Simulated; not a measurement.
# Sr2H2Bi2S4, HSE06: a self-consistent calculation at fixed positions

Program: an electronic-structure code (development build), plane waves with its own PAW datasets. The cell is a known structure type with other elements put in, at an estimated volume. It was generated, and needn't be a real material.

## Input

Lengths are in Å, energies in eV and positions fractional. Keys for the starting density, mixing and convergence are left out.

```yaml
crystal:
  lattice:
    - [4.035427, 0.0, 0.0]
    - [0.0, 4.035427, 0.0]
    - [0.0, 0.0, 13.666435]
  atoms:
    - { symbol: Sr, position: [0.25, 0.25, 0.1025] }
    - { symbol: Sr, position: [0.75, 0.75, 0.8975] }
    - { symbol: H, position: [0.75, 0.25, 0.0] }
    - { symbol: H, position: [0.25, 0.75, 0.0] }
    - { symbol: Bi, position: [0.25, 0.25, 0.6286] }
    - { symbol: Bi, position: [0.75, 0.75, 0.3714] }
    - { symbol: S, position: [0.25, 0.25, 0.379] }
    - { symbol: S, position: [0.75, 0.75, 0.621] }
    - { symbol: S, position: [0.25, 0.25, 0.811] }
    - { symbol: S, position: [0.75, 0.75, 0.189] }
kpoints:
  mp_grid: { grid: [3, 3, 1], shift: [0, 0, 0] }
magnetization:
  spin_polarized: false
scf:
  occupations: { method: fermi_dirac }
hamiltonian:
  pseudopotentials: { kind: paw }
  xc: hse06
basis:
  ecutwfc: 420
```

## Result

The hybrid ran on the mesh above. Its free energy and density were then corrected to a 5×5×2 mesh, by adding the change that a PBE run showed between the two meshes.

- Free energy: -35544.4033 eV per cell, -3554.4403 eV per atom (its zero depends on the PAW datasets)
- Valence electrons: 76
- k-points at the start of the run: 3
- Spin: not polarised

Electrons near each atom are the smooth valence density's integral over a sphere (radii in Å: Sr 1.40, H 0.66, Bi 1.40, S 1.32). The spheres may overlap, only waves up to 11 Å⁻¹ are summed, and the values aren't ionic charges.

| Atom | Electrons |
|---|---|
| Sr 1 | 8.03 |
| Sr 2 | 8.03 |
| H 3 | 0.67 |
| H 4 | 0.67 |
| Bi 5 | 12.64 |
| Bi 6 | 12.64 |
| S 7 | 5.27 |
| S 8 | 5.27 |
| S 9 | 5.37 |
| S 10 | 5.37 |

Long-wave Fourier components of the smooth valence density, as its integral over the cell times exp(-iG·r), in electrons:

| h k l | d, Å | Re | Im |
|---|---|---|---|
| 0 0 1 | 13.666 | -6.68 | 0.00 |
| 0 0 2 | 6.833 | -1.54 | 0.00 |
| 0 0 3 | 4.556 | 11.0 | 0.00 |
| 0 1 1 | 3.870 | 8.78 | 0.00 |
| 0 1 -1 | 3.870 | -8.78 | 0.00 |
| 1 0 1 | 3.870 | 8.78 | 0.00 |
| 1 0 -1 | 3.870 | -8.78 | 0.00 |
| 0 1 2 | 3.475 | -17.2 | 0.00 |
| 0 1 -2 | 3.475 | 17.2 | 0.00 |
| 1 0 2 | 3.475 | -17.2 | 0.00 |
| 1 0 -2 | 3.475 | 17.2 | 0.00 |
| 0 0 4 | 3.417 | -30.7 | 0.00 |
| 0 1 3 | 3.021 | -4.69 | 0.00 |
| 0 1 -3 | 3.021 | 4.69 | 0.00 |

This state isn't known to be the ground state.
